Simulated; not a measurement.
# Cu2Y2B2, PBE: a self-consistent calculation at fixed positions

Program: an electronic-structure code (development build), plane waves with its own PAW datasets. The cell is a known structure type with other elements put in, then strained and with its atoms displaced. It was generated, and needn't be a real material.

## Input

Lengths are in Å, energies in eV and positions fractional. Keys for the starting density, mixing and convergence are left out.

```yaml
crystal:
  lattice:
    - [3.890038, 0.011545, -0.062733]
    - [-1.93502, 3.378281, 0.102001]
    - [-0.112668, 0.146485, 7.187127]
  atoms:
    - { symbol: Cu, position: [0.309179, 0.655315, 0.245615] }
    - { symbol: Cu, position: [0.64089, 0.302767, 0.747348] }
    - { symbol: "Y", position: [0.01067, 0.027965, 0.997691] }
    - { symbol: "Y", position: [0.992779, 0.00671, 0.493287] }
    - { symbol: B, position: [0.327298, 0.653731, 0.737994] }
    - { symbol: B, position: [0.677191, 0.329455, 0.2456] }
kpoints:
  mp_grid: { grid: [5, 5, 3], shift: [0.0, 0.5, 0.0] }
magnetization:
  spin_polarized: false
scf:
  occupations: { method: fermi_dirac }
  lower_state_search: "off"
hamiltonian:
  pseudopotentials: { kind: paw }
  xc: pbe
basis:
  ecutwfc: 420
```

## Result

- Free energy: -21260.2905 eV per cell, -3543.3818 eV per atom (its zero depends on the PAW datasets)
- Energy extrapolated to zero smearing: -21260.2062 eV per cell
- Valence electrons: 66
- k-points at the start of the run: 38
- Spin: not polarised

Electrons near each atom are the smooth valence density's integral over a sphere (radii in Å: Cu 1.40, Y 1.40, B 1.15). The spheres may overlap, only waves up to 11 Å⁻¹ are summed, and the values aren't ionic charges.

| Atom | Electrons |
|---|---|
| Cu 1 | 18.83 |
| Cu 2 | 18.80 |
| Y 3 | 8.90 |
| Y 4 | 8.90 |
| B 5 | 2.57 |
| B 6 | 2.60 |

Long-wave Fourier components of the smooth valence density, as its integral over the cell times exp(-iG·r), in electrons:

| h k l | d, Å | Re | Im |
|---|---|---|---|
| 0 0 1 | 7.180 | 0.07 | -0.27 |
| 0 0 2 | 3.590 | -22.2 | -1.04 |
| 0 1 0 | 3.382 | -3.44 | -3.22 |
| 1 0 0 | 3.381 | -4.81 | -2.53 |
| 1 -1 0 | 3.361 | -6.60 | 0.87 |
| 0 1 1 | 3.110 | 23.5 | 2.91 |
| 1 -1 -1 | 3.102 | -22.3 | -0.14 |
| 1 0 -1 | 3.067 | 22.5 | 3.14 |
| 1 0 1 | 3.051 | -22.4 | -5.18 |
| 0 1 -1 | 3.012 | -23.7 | -3.42 |
| 1 -1 1 | 2.989 | 21.9 | 1.16 |
| 1 -1 -2 | 2.515 | 23.5 | -0.09 |
| 0 1 2 | 2.514 | 21.3 | 1.89 |
| 1 0 -2 | 2.470 | 22.4 | 0.87 |

This state isn't known to be the ground state.
